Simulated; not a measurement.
# K4H4O4, a composed functional: a self-consistent calculation at fixed positions

Program: an electronic-structure code (development build), plane waves with its own PAW datasets. The cell is a slab in vacuum. It was generated, and needn't be a real material.

## Input

Lengths are in Å, energies in eV and positions fractional. Keys for the starting density, mixing and convergence are left out.

```yaml
crystal:
  lattice:
    - [3.967096, 0.0, 0.0]
    - [-0.014041, -6.001922, 0.0]
    - [0.0, 0.0, 23.17540307]
  atoms:
    - { symbol: K, position: [0.279851, 0.454237, 0.56011699] }
    - { symbol: K, position: [0.729434, 0.699702, 0.36676816] }
    - { symbol: K, position: [0.730583, 0.963824, 0.51755288] }
    - { symbol: K, position: [0.236776, 0.187145, 0.39997857] }
    - { symbol: H, position: [0.147597, 0.92823, 0.61938618] }
    - { symbol: H, position: [0.637405, 0.795033, 0.62830268] }
    - { symbol: H, position: [0.866616, 0.514862, 0.46761019] }
    - { symbol: H, position: [0.390381, 0.647397, 0.45954211] }
    - { symbol: O, position: [0.25368, 0.053903, 0.60817423] }
    - { symbol: O, position: [0.766257, 0.652518, 0.63323184] }
    - { symbol: O, position: [0.717631, 0.373065, 0.47854882] }
    - { symbol: O, position: [0.251362, 0.800685, 0.45361241] }
kpoints:
  mp_grid: { grid: [5, 3, 1], shift: [0.5, 0.5, 0.0] }
magnetization:
  spin_polarized: false
scf:
  occupations: { method: fermi_dirac }
  lower_state_search: "off"
hamiltonian:
  pseudopotentials: { kind: paw }
  xc: { exchange: rpw86, correlation: vwn5 }
efield:
  axis: 3
  dipole_correction: true
basis:
  ecutwfc: 420
```

## Result

- Free energy: -8698.0710 eV per cell, -724.8393 eV per atom (its zero depends on the PAW datasets)
- Energy extrapolated to zero smearing: -8697.9338 eV per cell
- Valence electrons: 64
- k-points at the start of the run: 8
- Spin: not polarised

Electrons near each atom are the smooth valence density's integral over a sphere (radii in Å: K 1.40, H 0.66, O 0.95). The spheres may overlap, only waves up to 11 Å⁻¹ are summed, and the values aren't ionic charges.

| Atom | Electrons |
|---|---|
| K 1 | 7.86 |
| K 2 | 7.84 |
| K 3 | 7.88 |
| K 4 | 7.85 |
| H 5 | 1.25 |
| H 6 | 0.98 |
| H 7 | 0.87 |
| H 8 | 0.84 |
| O 9 | 5.77 |
| O 10 | 5.61 |
| O 11 | 5.71 |
| O 12 | 5.71 |

Long-wave Fourier components of the smooth valence density, as its integral over the cell times exp(-iG·r), in electrons:

| h k l | d, Å | Re | Im |
|---|---|---|---|
| 0 0 1 | 23.175 | -53.8 | -0.76 |
| 0 0 2 | 11.588 | 29.2 | 0.77 |
| 0 0 3 | 7.725 | -3.98 | -0.45 |
| 0 1 0 | 6.002 | 0.23 | 5.63 |
| 0 1 1 | 5.810 | -0.58 | -3.01 |
| 0 1 -1 | 5.810 | -0.46 | -3.21 |
| 0 0 4 | 5.794 | -10.1 | 0.69 |
| 0 1 2 | 5.330 | 0.96 | -2.18 |
| 0 1 -2 | 5.330 | 0.95 | -2.35 |
| 0 1 3 | 4.740 | -0.31 | 5.23 |
| 0 1 -3 | 4.740 | -1.11 | 6.47 |
| 0 0 5 | 4.635 | 9.95 | -1.62 |
| 0 1 4 | 4.168 | -1.76 | -3.18 |
| 0 1 -4 | 4.168 | 0.98 | -5.72 |

This state isn't known to be the ground state.
